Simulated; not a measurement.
# La2Ge4Rb3Ca3H9, PBE: a self-consistent calculation at fixed positions

Program: an electronic-structure code (development build), plane waves with its own PAW datasets. The cell is a stack of two films. It was generated, and needn't be a real material.

## Input

Lengths are in Å, energies in eV and positions fractional. Keys for the starting density, mixing and convergence are left out.

```yaml
crystal:
  lattice:
    - [7.94812, 0.021776, 0.005363]
    - [0.478018, 4.36076, 0.005332]
    - [0.008817, 0.015127, 13.053209]
  atoms:
    - { symbol: La, position: [0.573492, 0.257747, 0.167628] }
    - { symbol: La, position: [0.00619, 0.052923, 0.13887] }
    - { symbol: Ge, position: [0.345108, 0.874803, 0.082936] }
    - { symbol: Ge, position: [0.235483, 0.430262, 0.229951] }
    - { symbol: Ge, position: [0.827374, 0.649627, 0.261235] }
    - { symbol: Ge, position: [0.751596, 0.683665, 0.046018] }
    - { symbol: Rb, position: [0.518615, 0.821258, 0.368003] }
    - { symbol: Rb, position: [0.014486, 0.831397, 0.583511] }
    - { symbol: Rb, position: [0.519177, 0.822948, 0.794659] }
    - { symbol: Ca, position: [0.013445, 0.328513, 0.369854] }
    - { symbol: Ca, position: [0.515229, 0.331426, 0.582499] }
    - { symbol: Ca, position: [0.015491, 0.326647, 0.800408] }
    - { symbol: H, position: [0.013122, 0.828946, 0.367903] }
    - { symbol: H, position: [0.513768, 0.822709, 0.584352] }
    - { symbol: H, position: [0.012876, 0.823904, 0.796852] }
    - { symbol: H, position: [0.265052, 0.333276, 0.476145] }
    - { symbol: H, position: [0.762186, 0.329765, 0.690628] }
    - { symbol: H, position: [0.269246, 0.317382, 0.904639] }
    - { symbol: H, position: [0.767606, 0.315971, 0.473011] }
    - { symbol: H, position: [0.272031, 0.331084, 0.688716] }
    - { symbol: H, position: [0.763271, 0.320682, 0.901653] }
kpoints:
  mp_grid: { grid: [3, 4, 2], shift: [0.5, 0.5, 0.0] }
magnetization:
  spin_polarized: false
scf:
  occupations: { method: fermi_dirac }
  lower_state_search: "off"
hamiltonian:
  pseudopotentials: { kind: paw }
  xc: pbe
basis:
  ecutwfc: 420
```

## Result

- Free energy: -45074.4993 eV per cell, -2146.4047 eV per atom (its zero depends on the PAW datasets)
- Energy extrapolated to zero smearing: -45074.4015 eV per cell
- Valence electrons: 144
- k-points at the start of the run: 12
- Spin: not polarised

Electrons near each atom are the smooth valence density's integral over a sphere (radii in Å: La 1.40, Ge 1.40, Rb 1.40, Ca 1.40, H 0.66). The spheres may overlap, only waves up to 11 Å⁻¹ are summed, and the values aren't ionic charges.

| Atom | Electrons |
|---|---|
| La 1 | 8.38 |
| La 2 | 8.35 |
| Ge 3 | 12.76 |
| Ge 4 | 12.97 |
| Ge 5 | 13.10 |
| Ge 6 | 12.74 |
| Rb 7 | 7.52 |
| Rb 8 | 7.45 |
| Rb 9 | 7.45 |
| Ca 10 | 8.77 |
| Ca 11 | 8.41 |
| Ca 12 | 8.38 |
| H 13 | 0.64 |
| H 14 | 0.67 |
| H 15 | 0.65 |
| H 16 | 0.61 |
| H 17 | 0.61 |
| H 18 | 0.56 |
| H 19 | 0.61 |
| H 20 | 0.61 |
| H 21 | 0.55 |

Long-wave Fourier components of the smooth valence density, as its integral over the cell times exp(-iG·r), in electrons:

| h k l | d, Å | Re | Im |
|---|---|---|---|
| 0 0 1 | 13.053 | 12.5 | -38.3 |
| 1 0 0 | 7.898 | 3.14 | 4.82 |
| 1 0 1 | 6.761 | -3.35 | -2.06 |
| 1 0 -1 | 6.754 | -3.61 | 6.30 |
| 0 0 2 | 6.527 | -19.5 | -22.4 |
| 1 0 2 | 5.034 | -14.3 | 15.0 |
| 1 0 -2 | 5.029 | -6.98 | -6.06 |
| 0 1 0 | 4.359 | -11.4 | 8.86 |
| 0 0 3 | 4.351 | -7.17 | -4.58 |
| 0 1 1 | 4.138 | 12.8 | 21.2 |
| 0 1 -1 | 4.132 | -0.41 | 3.46 |
| 1 1 0 | 4.011 | -22.4 | -14.0 |
| 2 0 0 | 3.949 | 10.0 | 6.03 |
| 1 1 1 | 3.837 | -5.15 | -1.54 |

This state isn't known to be the ground state.
